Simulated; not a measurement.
# Ru6B4Th2, PBE: a self-consistent calculation at fixed positions

Program: an electronic-structure code (development build), plane waves with its own PAW datasets. The cell is disordered. It was generated, and needn't be a real material.

## Input

Lengths are in Å, energies in eV and positions fractional. Keys for the starting density, mixing and convergence are left out.

```yaml
crystal:
  lattice:
    - [5.813357, 0.203069, -0.538088]
    - [-0.585473, 5.901809, 0.703954]
    - [-0.562081, -0.520432, 4.882903]
  atoms:
    - { symbol: Ru, position: [0.186108, 0.053694, 0.896135] }
    - { symbol: Ru, position: [0.177824, 0.688321, 0.669401] }
    - { symbol: Ru, position: [0.401532, 0.935234, 0.38062] }
    - { symbol: Ru, position: [0.306489, 0.336289, 0.519353] }
    - { symbol: Ru, position: [0.002582, 0.061488, 0.299948] }
    - { symbol: Ru, position: [0.767935, 0.745297, 0.445989] }
    - { symbol: B, position: [0.654439, 0.917636, 0.756316] }
    - { symbol: B, position: [0.468853, 0.850496, 0.989505] }
    - { symbol: B, position: [0.649763, 0.083465, 0.119719] }
    - { symbol: B, position: [0.043081, 0.562618, 0.044071] }
    - { symbol: Th, position: [0.493507, 0.450673, 0.061321] }
    - { symbol: Th, position: [0.814794, 0.312338, 0.665368] }
kpoints:
  mp_grid: { grid: [3, 3, 4], shift: [0.0, 0.0, 0.5] }
magnetization:
  spin_polarized: false
scf:
  occupations: { method: fermi_dirac }
  lower_state_search: "off"
hamiltonian:
  pseudopotentials: { kind: paw }
  xc: pbe
basis:
  ecutwfc: 420
```

## Result

- Free energy: -62355.4098 eV per cell, -5196.2842 eV per atom (its zero depends on the PAW datasets)
- Energy extrapolated to zero smearing: -62355.2293 eV per cell
- Valence electrons: 132
- k-points at the start of the run: 18
- Spin: not polarised

Electrons near each atom are the smooth valence density's integral over a sphere (radii in Å: Ru 1.40, B 1.15, Th 1.40). The spheres may overlap, only waves up to 11 Å⁻¹ are summed, and the values aren't ionic charges.

| Atom | Electrons |
|---|---|
| Ru 1 | 15.57 |
| Ru 2 | 15.64 |
| Ru 3 | 15.75 |
| Ru 4 | 15.59 |
| Ru 5 | 15.68 |
| Ru 6 | 15.62 |
| B 7 | 3.01 |
| B 8 | 3.46 |
| B 9 | 3.17 |
| B 10 | 2.44 |
| Th 11 | 9.06 |
| Th 12 | 8.97 |

Long-wave Fourier components of the smooth valence density, as its integral over the cell times exp(-iG·r), in electrons:

| h k l | d, Å | Re | Im |
|---|---|---|---|
| 0 1 0 | 5.956 | 17.6 | 2.55 |
| 1 0 0 | 5.700 | 2.68 | -22.1 |
| 0 0 1 | 4.835 | -25.4 | -0.74 |
| 1 -1 0 | 4.272 | 14.0 | -5.13 |
| 1 0 -1 | 4.132 | -11.6 | -6.85 |
| 1 1 0 | 3.980 | -0.04 | -7.59 |
| 0 1 1 | 3.769 | 2.09 | -22.6 |
| 0 1 -1 | 3.738 | 3.23 | 5.31 |
| 1 -1 -1 | 3.492 | -6.98 | 8.75 |
| 1 0 1 | 3.360 | 10.7 | 3.41 |
| 1 1 -1 | 3.306 | 22.0 | -13.3 |
| 0 2 0 | 2.978 | 2.23 | 0.71 |
| 1 -1 1 | 2.973 | 2.20 | -17.3 |
| 1 1 1 | 2.883 | 6.32 | -5.59 |

This state isn't known to be the ground state.
